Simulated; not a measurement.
# Li2PbSiS4, r2SCAN: a self-consistent calculation at fixed positions

Program: an electronic-structure code (development build), plane waves with its own PAW datasets. The cell matches entry 2022291 of the Crystallography Open Database, at 1.001 times its volume per atom.

## Input

Lengths are in Å, energies in eV and positions fractional. Keys for the starting density, mixing and convergence are left out.

```yaml
crystal:
  lattice:
    - [-3.232362, 3.232362, 3.8684]
    - [3.232362, -3.232362, 3.8684]
    - [3.232362, 3.232362, -3.8684]
  atoms:
    - { symbol: Li, position: [0.75, 0.25, 0.5] }
    - { symbol: Li, position: [0.25, 0.75, 0.5] }
    - { symbol: Pb, position: [0.5, 0.5, 0.0] }
    - { symbol: Si, position: [0.0, 0.0, 0.0] }
    - { symbol: S, position: [0.34781, 0.34781, 0.38182] }
    - { symbol: S, position: [0.65219, 0.03401, 0.0] }
    - { symbol: S, position: [0.96599, 0.96599, 0.61818] }
    - { symbol: S, position: [0.03401, 0.65219, 0.0] }
kpoints:
  mp_grid: { grid: [4, 4, 4], shift: [0.0, 0.0, 0.0] }
magnetization:
  spin_polarized: false
scf:
  occupations: { method: fermi_dirac }
  lower_state_search: "off"
hamiltonian:
  pseudopotentials: { kind: paw }
  xc: r2scan
basis:
  ecutwfc: 500
```

## Result

- Free energy: -16602.1920 eV per cell, -2075.2740 eV per atom (its zero depends on the PAW datasets)
- Energy extrapolated to zero smearing: -16602.1920 eV per cell
- Valence electrons: 48
- k-points at the start of the run: 13
- Spin: not polarised

Electrons near each atom are the smooth valence density's integral over a sphere (radii in Å: Li 1.40, Pb 1.40, Si 1.40, S 1.32). The spheres may overlap, only waves up to 11 Å⁻¹ are summed, and the values aren't ionic charges.

| Atom | Electrons |
|---|---|
| Li 1 | 2.82 |
| Li 2 | 2.82 |
| Pb 3 | 11.76 |
| Si 4 | 4.10 |
| S 5 | 5.47 |
| S 6 | 5.47 |
| S 7 | 5.47 |
| S 8 | 5.47 |

Long-wave Fourier components of the smooth valence density, as its integral over the cell times exp(-iG·r), in electrons:

| h k l | d, Å | Re | Im |
|---|---|---|---|
| 0 1 -1 | 4.961 | -4.64 | 0.00 |
| 1 0 0 | 4.961 | -4.64 | 0.00 |
| 0 1 0 | 4.961 | -4.64 | 0.00 |
| 1 0 -1 | 4.961 | -4.64 | 0.00 |
| 0 0 1 | 4.571 | 10.1 | 0.00 |
| 1 -1 0 | 4.571 | 10.1 | 0.00 |
| 1 1 -1 | 3.868 | 0.83 | 0.00 |
| 1 -1 1 | 3.232 | 4.11 | 0.00 |
| 1 -1 -1 | 3.232 | 4.11 | 0.00 |
| 0 2 -1 | 2.953 | 11.4 | -8.35 |
| 1 1 0 | 2.953 | 11.4 | 8.35 |
| 1 1 -2 | 2.953 | 11.4 | 8.35 |
| 2 0 -1 | 2.953 | 11.4 | -8.35 |
| 0 1 1 | 2.708 | -7.32 | 4.71 |

This state isn't known to be the ground state.
